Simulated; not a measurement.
# Cd2H4O4, PBE: a self-consistent calculation at fixed positions

Program: an electronic-structure code (development build), plane waves with its own PAW datasets. The cell comes from a database entry, at a slightly scaled volume.

## Input

Lengths are in Å, energies in eV and positions fractional. Keys for the starting density, mixing and convergence are left out.

```yaml
crystal:
  lattice:
    - [-0.09008, 0.0, 3.394493]
    - [5.650172, 0.0, 0.0]
    - [2.780046, 5.099021, 1.697246]
  atoms:
    - { symbol: Cd, position: [0.84746, 0.84746, 0.30508] }
    - { symbol: Cd, position: [0.15254, 0.15254, 0.69492] }
    - { symbol: H, position: [0.162532, 0.675914, 0.67609] }
    - { symbol: H, position: [0.838622, 0.352004, 0.32391] }
    - { symbol: H, position: [0.832, 0.5, 0.0] }
    - { symbol: O, position: [0.489, 0.115, 0.0] }
    - { symbol: O, position: [0.2154, 0.5994, 0.5592] }
    - { symbol: O, position: [0.7746, 0.1586, 0.4408] }
    - { symbol: H, position: [0.25, 0.666, 0.0] }
    - { symbol: O, position: [0.942, 0.687, 0.0] }
kpoints:
  mp_grid: { grid: [6, 4, 4], shift: [0.0, 0.0, 0.0] }
magnetization:
  spin_polarized: false
scf:
  occupations: { method: fermi_dirac }
  lower_state_search: "off"
hamiltonian:
  pseudopotentials: { kind: paw }
  xc: pbe
basis:
  ecutwfc: 420
```

## Result

- Free energy: -18839.9754 eV per cell, -1883.9975 eV per atom (its zero depends on the PAW datasets)
- Energy extrapolated to zero smearing: -18839.9710 eV per cell
- Valence electrons: 68
- k-points at the start of the run: 52
- Spin: not polarised

Electrons near each atom are the smooth valence density's integral over a sphere (radii in Å: Cd 1.40, H 0.66, O 0.95). The spheres may overlap, only waves up to 11 Å⁻¹ are summed, and the values aren't ionic charges.

| Atom | Electrons |
|---|---|
| Cd 1 | 18.76 |
| Cd 2 | 18.76 |
| H 3 | 1.08 |
| H 4 | 1.08 |
| H 5 | 0.74 |
| O 6 | 5.50 |
| O 7 | 5.84 |
| O 8 | 5.84 |
| H 9 | 0.85 |
| O 10 | 5.84 |

Long-wave Fourier components of the smooth valence density, as its integral over the cell times exp(-iG·r), in electrons:

| h k l | d, Å | Re | Im |
|---|---|---|---|
| 0 0 1 | 5.099 | -10.0 | 0.00 |
| 0 1 0 | 4.941 | 18.3 | 0.47 |
| 0 1 1 | 4.941 | 18.3 | 0.47 |
| 1 0 0 | 3.221 | 18.4 | 1.31 |
| 1 0 1 | 3.221 | 18.4 | 1.31 |
| 1 -1 0 | 2.944 | 15.0 | -1.99 |
| 0 1 2 | 2.913 | -20.2 | 4.70 |
| 0 1 -1 | 2.913 | -20.2 | 4.70 |
| 1 1 1 | 2.876 | 12.6 | -0.40 |
| 0 2 1 | 2.824 | 25.0 | 0.97 |
| 1 -1 1 | 2.550 | -5.65 | -11.8 |
| 1 -1 -1 | 2.550 | -5.65 | -11.8 |
| 0 0 2 | 2.550 | -4.37 | 0.00 |
| 1 1 2 | 2.505 | -8.13 | 10.2 |

This state isn't known to be the ground state.
